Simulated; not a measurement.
# Tl2Se3SAl2, PBE: a self-consistent calculation at fixed positions

Program: an electronic-structure code (development build), plane waves with its own PAW datasets. The cell is a crystal's, with a point defect. It was generated, and needn't be a real material.

## Input

Lengths are in Å, energies in eV and positions fractional. Keys for the starting density, mixing and convergence are left out.

```yaml
crystal:
  lattice:
    - [0.071899, -0.003678, 6.408571]
    - [4.169612, -4.194186, 3.252864]
    - [4.052518, 4.148992, -3.160435]
  atoms:
    - { symbol: Tl, position: [0.24036, 0.986605, 0.987609] }
    - { symbol: Tl, position: [0.751929, 0.990436, 0.999566] }
    - { symbol: Se, position: [0.652629, 0.49807, 0.821512] }
    - { symbol: Se, position: [0.167399, 0.170933, 0.500511] }
    - { symbol: S, position: [0.332865, 0.505163, 0.162521] }
    - { symbol: Se, position: [0.83121, 0.826873, 0.499318] }
    - { symbol: Al, position: [0.75716, 0.487178, 0.504653] }
    - { symbol: Al, position: [0.242835, 0.507489, 0.495677] }
kpoints:
  mp_grid: { grid: [4, 3, 3], shift: [0.5, 0.0, 0.0] }
magnetization:
  spin_polarized: false
scf:
  occupations: { method: fermi_dirac }
  lower_state_search: "off"
hamiltonian:
  pseudopotentials: { kind: paw }
  xc: pbe
basis:
  ecutwfc: 420
```

## Result

- Free energy: -41278.2530 eV per cell, -5159.7816 eV per atom (its zero depends on the PAW datasets)
- Energy extrapolated to zero smearing: -41278.2527 eV per cell
- Valence electrons: 86
- k-points at the start of the run: 18
- Spin: not polarised

Electrons near each atom are the smooth valence density's integral over a sphere (radii in Å: Tl 1.40, Se 1.40, S 1.32, Al 1.40). The spheres may overlap, only waves up to 11 Å⁻¹ are summed, and the values aren't ionic charges.

| Atom | Electrons |
|---|---|
| Tl 1 | 11.14 |
| Tl 2 | 11.13 |
| Se 3 | 15.04 |
| Se 4 | 15.02 |
| S 5 | 5.19 |
| Se 6 | 15.02 |
| Al 7 | 2.00 |
| Al 8 | 2.01 |

Long-wave Fourier components of the smooth valence density, as its integral over the cell times exp(-iG·r), in electrons:

| h k l | d, Å | Re | Im |
|---|---|---|---|
| 0 1 0 | 5.886 | 11.9 | 1.55 |
| 0 0 1 | 5.822 | -2.21 | 9.53 |
| 1 1 0 | 5.109 | -3.32 | -7.38 |
| 1 1 -1 | 5.083 | 6.15 | -7.86 |
| 1 0 0 | 5.078 | 4.27 | 7.39 |
| 1 0 -1 | 4.999 | -4.82 | 7.96 |
| 0 1 -1 | 4.170 | 0.24 | 8.78 |
| 0 1 1 | 4.110 | 0.72 | -6.30 |
| 1 2 -1 | 3.242 | 29.9 | 7.86 |
| 1 2 0 | 3.235 | -30.5 | 6.45 |
| 1 0 1 | 3.219 | -24.4 | -1.93 |
| 1 1 1 | 3.212 | 27.7 | 2.30 |
| 1 -1 0 | 3.211 | 30.8 | -6.85 |
| 2 1 -1 | 3.204 | 21.3 | 0.29 |

This state isn't known to be the ground state.
